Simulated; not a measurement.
# Co2B2Nd, r2SCAN +U: a self-consistent calculation at fixed positions

Program: an electronic-structure code (development build), plane waves with its own PAW datasets. The cell is a slab in vacuum. It was generated, and needn't be a real material.

## Input

Lengths are in Å, energies in eV and positions fractional. Keys for the starting density, mixing and convergence are left out.

```yaml
crystal:
  lattice:
    - [3.492322, 0.0, 0.0]
    - [1.745807, -5.049452, 0.0]
    - [0.0, 0.0, 16.030826]
  atoms:
    - { symbol: Co, position: [0.63346, 0.690583, 0.172606], spin: 3.0 }
    - { symbol: Co, position: [0.267413, 0.603089, 0.054834], spin: 3.0 }
    - { symbol: B, position: [0.280633, 0.51559, 0.163502] }
    - { symbol: B, position: [0.663143, 0.8173, 0.036349] }
    - { symbol: Nd, position: [0.98385, 0.130364, 0.095195], spin: 3.0 }
kpoints:
  mp_grid: { grid: [5, 4, 1], shift: [0.5, 0.5, 0.0] }
magnetization:
  spin_polarized: true
scf:
  occupations: { method: fermi_dirac }
hamiltonian:
  pseudopotentials: { kind: paw }
  xc: r2scan
  hubbard:
    projectors: all-electron-ortho-atomic
    sites: [{ species: Co, l: d, u_eff: 6.8 }]
basis:
  ecutwfc: 500
```

## Result

- Free energy: -17911.0093 eV per cell, -3582.2019 eV per atom (its zero depends on the PAW datasets)
- Energy extrapolated to zero smearing: -17910.9759 eV per cell
- Valence electrons: 54
- k-points at the start of the run: 10
- Spin: collinear
- Total spin moment of the cell: about -0.1 μB

Electrons near each atom are the smooth valence density's integral over a sphere (radii in Å: Co 1.39, B 1.15, Nd 1.40). The spheres may overlap, only waves up to 11 Å⁻¹ are summed, and the values aren't ionic charges. The spin moments are the program's own, from other spheres that don't overlap.

| Atom | Electrons | Spin moment, μB |
|---|---|---|
| Co 1 | 16.86 | 1.62 |
| Co 2 | 17.10 | 1.67 |
| B 3 | 3.23 | -0.14 |
| B 4 | 2.70 | -0.18 |
| Nd 5 | 11.66 | -3.08 |

Long-wave Fourier components of the smooth valence density, as the integral over the cell of the density times exp(-iG·r), in electrons:

| h k l | d, Å | Re | Im |
|---|---|---|---|
| 0 0 1 | 16.031 | 39.2 | -31.3 |
| 0 0 2 | 8.015 | 9.03 | -38.6 |
| 0 0 3 | 5.344 | -10.3 | -23.5 |
| 0 1 0 | 5.050 | -11.9 | 18.1 |
| 0 1 1 | 4.816 | 3.54 | 17.9 |
| 0 1 -1 | 4.816 | -20.1 | 4.36 |
| 0 1 2 | 4.272 | 9.66 | 5.67 |
| 0 1 -2 | 4.272 | -13.1 | -8.90 |
| 0 0 4 | 4.008 | -9.12 | -6.80 |
| 0 1 3 | 3.670 | 1.58 | -3.04 |
| 0 1 -3 | 3.670 | -0.27 | -8.99 |
| 1 0 0 | 3.301 | -4.22 | -2.88 |
| 1 1 0 | 3.300 | 7.52 | -5.54 |
| 1 0 1 | 3.233 | 2.90 | -1.93 |

This state isn't known to be the ground state. An open f shell has many self-consistent states, and a run often ends in a higher one.
